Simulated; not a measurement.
# Ba2Co2S4, PBE: a self-consistent calculation at fixed positions

Program: an electronic-structure code (development build), plane waves with its own PAW datasets. The cell is strained, with displaced atoms. It was generated, and needn't be a real material.

## Input

Lengths are in Å, energies in eV and positions fractional. Keys for the starting density, mixing and convergence are left out.

```yaml
crystal:
  lattice:
    - [4.362198, -0.232164, -0.037265]
    - [-0.232164, 4.575183, 0.018081]
    - [-0.072947, 0.035394, 8.942843]
  atoms:
    - { symbol: Ba, position: [0.240846, 0.244499, 0.69134] }
    - { symbol: Ba, position: [0.74954, 0.730601, 0.306394] }
    - { symbol: Co, position: [0.256406, 0.255406, 0.085714] }
    - { symbol: Co, position: [0.750047, 0.734273, 0.909331] }
    - { symbol: S, position: [0.238577, 0.263543, 0.346104] }
    - { symbol: S, position: [0.743366, 0.745182, 0.64715] }
    - { symbol: S, position: [0.743384, 0.251668, 0.003554] }
    - { symbol: S, position: [0.23668, 0.743416, 0.007643] }
kpoints:
  mp_grid: { grid: [4, 4, 2], shift: [0.5, 0.0, 0.0] }
magnetization:
  spin_polarized: false
scf:
  occupations: { method: fermi_dirac }
  lower_state_search: "off"
hamiltonian:
  pseudopotentials: { kind: paw }
  xc: pbe
basis:
  ecutwfc: 420
```

## Result

- Free energy: -25768.3908 eV per cell, -3221.0489 eV per atom (its zero depends on the PAW datasets)
- Energy extrapolated to zero smearing: -25768.2679 eV per cell
- Valence electrons: 78
- k-points at the start of the run: 16
- Spin: not polarised

Electrons near each atom are the smooth valence density's integral over a sphere (radii in Å: Ba 1.40, Co 1.39, S 1.32). The spheres may overlap, only waves up to 11 Å⁻¹ are summed, and the values aren't ionic charges.

| Atom | Electrons |
|---|---|
| Ba 1 | 7.38 |
| Ba 2 | 7.38 |
| Co 3 | 16.78 |
| Co 4 | 16.67 |
| S 5 | 5.38 |
| S 6 | 5.37 |
| S 7 | 5.40 |
| S 8 | 5.39 |

Long-wave Fourier components of the smooth valence density, as its integral over the cell times exp(-iG·r), in electrons:

| h k l | d, Å | Re | Im |
|---|---|---|---|
| 0 0 1 | 8.942 | 26.1 | -0.15 |
| 0 1 0 | 4.556 | -3.21 | -0.08 |
| 0 0 2 | 4.471 | 9.84 | -0.40 |
| 1 0 0 | 4.344 | 0.03 | 0.05 |
| 0 1 1 | 4.071 | -12.8 | 0.12 |
| 0 1 -1 | 4.049 | 10.0 | -0.81 |
| 1 0 -1 | 3.933 | 11.1 | -0.49 |
| 1 0 1 | 3.883 | -12.0 | -0.06 |
| 1 -1 0 | 3.321 | 34.7 | -1.57 |
| 0 1 2 | 3.202 | -22.9 | -1.88 |
| 0 1 -2 | 3.181 | 21.8 | 0.73 |
| 1 0 -2 | 3.141 | 22.2 | -1.15 |
| 1 -1 -1 | 3.131 | 9.75 | -2.04 |
| 1 -1 1 | 3.096 | 10.9 | -1.12 |

This state isn't known to be the ground state.
